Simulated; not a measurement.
# Th2TeN2, a composed functional: a self-consistent calculation at fixed positions

Program: an electronic-structure code (development build), plane waves with its own PAW datasets. The cell is strained, with displaced atoms. It was generated, and needn't be a real material.

## Input

Lengths are in Å, energies in eV and positions fractional. Keys for the starting density, mixing and convergence are left out.

```yaml
crystal:
  lattice:
    - [-0.017916, 4.11143, -0.003358]
    - [4.132797, -0.017916, -0.013225]
    - [2.078461, 2.052095, -6.586077]
  atoms:
    - { symbol: Th, position: [0.325486, 0.346769, 0.296195] }
    - { symbol: Th, position: [0.661062, 0.671405, 0.687098] }
    - { symbol: Te, position: [0.018331, 0.995715, 0.995451] }
    - { symbol: "N", position: [0.261129, 0.743178, 0.506868] }
    - { symbol: "N", position: [0.764838, 0.252627, 0.495826] }
kpoints:
  mp_grid: { grid: [5, 5, 3], shift: [0.5, 0.5, 0.5] }
magnetization:
  spin_polarized: false
scf:
  occupations: { method: fermi_dirac }
  lower_state_search: "off"
hamiltonian:
  pseudopotentials: { kind: paw }
  xc: { exchange: { slater: 0.21, rpw86: 0.79 }, correlation: lyp }
basis:
  ecutwfc: 420
```

## Result

- Free energy: -34136.0450 eV per cell, -6827.2090 eV per atom (its zero depends on the PAW datasets)
- Energy extrapolated to zero smearing: -34136.0449 eV per cell
- Valence electrons: 50
- k-points at the start of the run: 38
- Spin: not polarised

Electrons near each atom are the smooth valence density's integral over a sphere (radii in Å: Th 1.40, Te 1.40, N 1.02). The spheres may overlap, only waves up to 11 Å⁻¹ are summed, and the values aren't ionic charges.

| Atom | Electrons |
|---|---|
| Th 1 | 8.57 |
| Th 2 | 8.63 |
| Te 3 | 14.27 |
| N 4 | 4.92 |
| N 5 | 4.93 |

Long-wave Fourier components of the smooth valence density, as its integral over the cell times exp(-iG·r), in electrons:

| h k l | d, Å | Re | Im |
|---|---|---|---|
| 0 0 1 | 6.578 | -1.65 | 0.17 |
| 0 1 1 | 3.950 | 4.09 | 0.67 |
| 0 1 0 | 3.936 | 5.16 | 0.69 |
| 1 0 1 | 3.926 | 4.05 | -1.78 |
| 1 0 0 | 3.922 | 5.80 | -1.59 |
| 0 0 2 | 3.289 | 10.8 | -0.30 |
| 0 1 2 | 3.017 | 17.2 | 1.14 |
| 1 0 2 | 3.002 | 16.2 | 0.54 |
| 0 1 -1 | 2.998 | 17.4 | -0.82 |
| 1 0 -1 | 2.997 | 16.6 | -1.39 |
| 1 -1 0 | 2.927 | 9.47 | 0.11 |
| 1 1 1 | 2.902 | 9.32 | 0.27 |
| 1 -1 -1 | 2.678 | 12.5 | -2.12 |
| 1 -1 1 | 2.671 | 12.9 | -1.90 |

This state isn't known to be the ground state.
